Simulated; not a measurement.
# Fe2Na2N2, HSE06: a self-consistent calculation at fixed positions

Program: an electronic-structure code (development build), plane waves with its own PAW datasets. The cell is a known structure type with other elements put in, at an estimated volume. It was generated, and needn't be a real material.

## Input

Lengths are in Å, energies in eV and positions fractional. Keys for the starting density, mixing and convergence are left out.

```yaml
crystal:
  lattice:
    - [1.49942827, 2.59708128, 0.0]
    - [-1.49942827, 2.59708128, 0.0]
    - [0.0, 0.0, 9.80701272]
  atoms:
    - { symbol: Fe, position: [0.0, 0.0, 4.0e-05], spin: 4.0 }
    - { symbol: Fe, position: [0.0, 0.0, 0.50004], spin: 4.0 }
    - { symbol: Na, position: [0.3333, 0.3334, 0.2466] }
    - { symbol: Na, position: [0.6666, 0.6667, 0.7466] }
    - { symbol: "N", position: [0.6667, 0.6666, 0.098] }
    - { symbol: "N", position: [0.3334, 0.3333, 0.598] }
kpoints:
  mp_grid: { grid: [7, 7, 2], shift: [0, 0, 0] }
magnetization:
  spin_polarized: true
scf:
  occupations: { method: fermi_dirac }
hamiltonian:
  pseudopotentials: { kind: paw }
  xc: hse06
basis:
  ecutwfc: 420
```

## Result

- Free energy: -12696.7419 eV per cell, -2116.1236 eV per atom (its zero depends on the PAW datasets)
- Energy extrapolated to zero smearing: -12696.7224 eV per cell
- Valence electrons: 60
- k-points at the start of the run: 32
- Spin: collinear
- Total spin moment of the cell: about 8.0 μB

Electrons near each atom are the smooth valence density's integral over a sphere (radii in Å: Fe 1.40, Na 1.40, N 1.02). The spheres may overlap, only waves up to 11 Å⁻¹ are summed, and the values aren't ionic charges. The spin moments are the program's own, from other spheres that don't overlap.

| Atom | Electrons | Spin moment, μB |
|---|---|---|
| Fe 1 | 15.71 | 3.47 |
| Fe 2 | 15.71 | 3.47 |
| Na 3 | 8.68 | -0.01 |
| Na 4 | 8.68 | -0.01 |
| N 5 | 4.93 | 0.32 |
| N 6 | 4.93 | 0.32 |

Long-wave Fourier components of the smooth valence density, as its integral over the cell times exp(-iG·r), in electrons:

| h k l | d, Å | Re | Im |
|---|---|---|---|
| 0 0 2 | 4.904 | 14.9 | -9.18 |
| 0 1 0 | 2.597 | 11.1 | 0.00 |
| 1 0 0 | 2.597 | 11.1 | 0.00 |
| 1 1 0 | 2.597 | 11.1 | 0.00 |
| 0 1 1 | 2.510 | -7.70 | 3.85 |
| 0 1 -1 | 2.510 | 7.69 | 3.84 |
| 1 0 1 | 2.510 | -7.69 | 3.84 |
| 1 0 -1 | 2.510 | 7.70 | 3.85 |
| 1 1 1 | 2.510 | 7.70 | -3.84 |
| 1 1 -1 | 2.510 | -7.70 | -3.84 |
| 0 0 4 | 2.452 | 27.4 | -2.35 |
| 0 1 2 | 2.295 | 23.8 | 2.60 |
| 0 1 -2 | 2.295 | 23.8 | -2.60 |
| 1 0 2 | 2.295 | 23.8 | 2.60 |

This state isn't known to be the ground state. A hybrid can settle in a wrong state on a partly filled d or f shell, so these values are doubtful.
